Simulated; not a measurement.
# Ni4Ru2, r2SCAN +U with spin-orbit coupling: a self-consistent calculation at fixed positions

Program: an electronic-structure code (development build), plane waves with its own PAW datasets. The cell is a known structure type with other elements put in, at an estimated volume. It was generated, and needn't be a real material.

## Input

Lengths are in Å, energies in eV and positions fractional. Keys for the starting density, mixing and convergence are left out.

```yaml
crystal:
  lattice:
    - [3.157021, 0.0, 0.0]
    - [0.0, 4.845764, 0.0]
    - [0.0, 0.0, 4.763158]
  atoms:
    - { symbol: Ni, position: [0.0, 0.347, 0.258], spin: 2, spin_axis: [0.0, 0.0, 1.0] }
    - { symbol: Ni, position: [0.5, 0.153, 0.758], spin: 2, spin_axis: [0.0, 0.0, 1.0] }
    - { symbol: Ni, position: [0.0, 0.653, 0.742], spin: 2, spin_axis: [0.0, 0.0, 1.0] }
    - { symbol: Ni, position: [0.5, 0.847, 0.242], spin: 2, spin_axis: [0.0, 0.0, 1.0] }
    - { symbol: Ru, position: [0.0, 0.0, 0.0], spin: 2, spin_axis: [0.0, 0.0, 1.0] }
    - { symbol: Ru, position: [0.5, 0.5, 0.5], spin: 2, spin_axis: [0.0, 0.0, 1.0] }
kpoints:
  mp_grid: { grid: [6, 4, 4], shift: [0.0, 0.0, 0.0] }
magnetization:
  noncollinear: true
  spin_orbit: true
scf:
  occupations: { method: fermi_dirac }
hamiltonian:
  pseudopotentials: { kind: paw_fr }
  xc: r2scan
  hubbard:
    projectors: all-electron-ortho-atomic
    sites: [{ species: Ni, l: d, u_eff: 5.89 }]
basis:
  ecutwfc: 500
```

## Result

- Free energy: -35120.0997 eV per cell, -5853.3499 eV per atom (its zero depends on the PAW datasets)
- Energy extrapolated to zero smearing: -35120.0335 eV per cell
- Valence electrons: 104
- k-points at the start of the run: 96 (the crystal's symmetry wasn't imposed)
- Spin: spinor wavefunctions
- Total spin moment of the cell: about (0.0, 0.0, 4.7) μB

Electrons near each atom are the smooth valence density's integral over a sphere (radii in Å: Ni 1.38, Ru 1.40). The spheres may overlap, only waves up to 11 Å⁻¹ are summed, and the values aren't ionic charges. The spin moments are the program's own, under a smooth weight round each atom that overlaps its neighbours', so an atom can show some of a neighbour's spin and they needn't add up to the total.

| Atom | Electrons | Spin moment (x, y, z), μB |
|---|---|---|
| Ni 1 | 18.79 | 0.00, 0.00, 0.96 |
| Ni 2 | 18.79 | 0.00, 0.00, 0.96 |
| Ni 3 | 18.79 | 0.00, 0.00, 0.96 |
| Ni 4 | 18.79 | 0.00, 0.00, 0.96 |
| Ru 5 | 16.76 | 0.00, 0.00, 0.48 |
| Ru 6 | 16.76 | 0.00, 0.00, 0.48 |

Eigenvalues of the Hubbard occupation matrices (spin and orbital together):

- Ni 1 3d: 0.18 0.86 0.90 0.92 0.94 0.96 0.98 0.98 0.98 0.99
- Ni 2 3d: 0.18 0.86 0.90 0.92 0.94 0.96 0.98 0.98 0.98 0.99
- Ni 3 3d: 0.18 0.86 0.90 0.92 0.94 0.96 0.98 0.98 0.98 0.99
- Ni 4 3d: 0.18 0.86 0.90 0.92 0.94 0.96 0.98 0.98 0.98 0.99

Long-wave Fourier components of the smooth valence density, as its integral over the cell times exp(-iG·r), in electrons:

| h k l | d, Å | Re | Im |
|---|---|---|---|
| 0 1 1 | 3.397 | 23.1 | 0.00 |
| 0 1 -1 | 3.397 | 23.1 | 0.00 |
| 1 1 0 | 2.645 | -12.0 | 0.07 |
| 1 -1 0 | 2.645 | -12.0 | 0.07 |
| 1 0 1 | 2.631 | 14.4 | 0.02 |
| 1 0 -1 | 2.631 | 14.4 | 0.02 |
| 0 2 0 | 2.423 | -1.27 | 0.00 |
| 0 0 2 | 2.382 | -32.5 | 0.00 |
| 1 1 1 | 2.312 | -38.4 | -0.10 |
| 1 1 -1 | 2.312 | 38.4 | 0.10 |
| 1 -1 1 | 2.312 | 38.4 | 0.10 |
| 1 -1 -1 | 2.312 | -38.4 | -0.10 |
| 0 2 1 | 2.159 | 41.9 | 0.00 |
| 0 2 -1 | 2.159 | -41.9 | 0.00 |

This state isn't known to be the ground state.
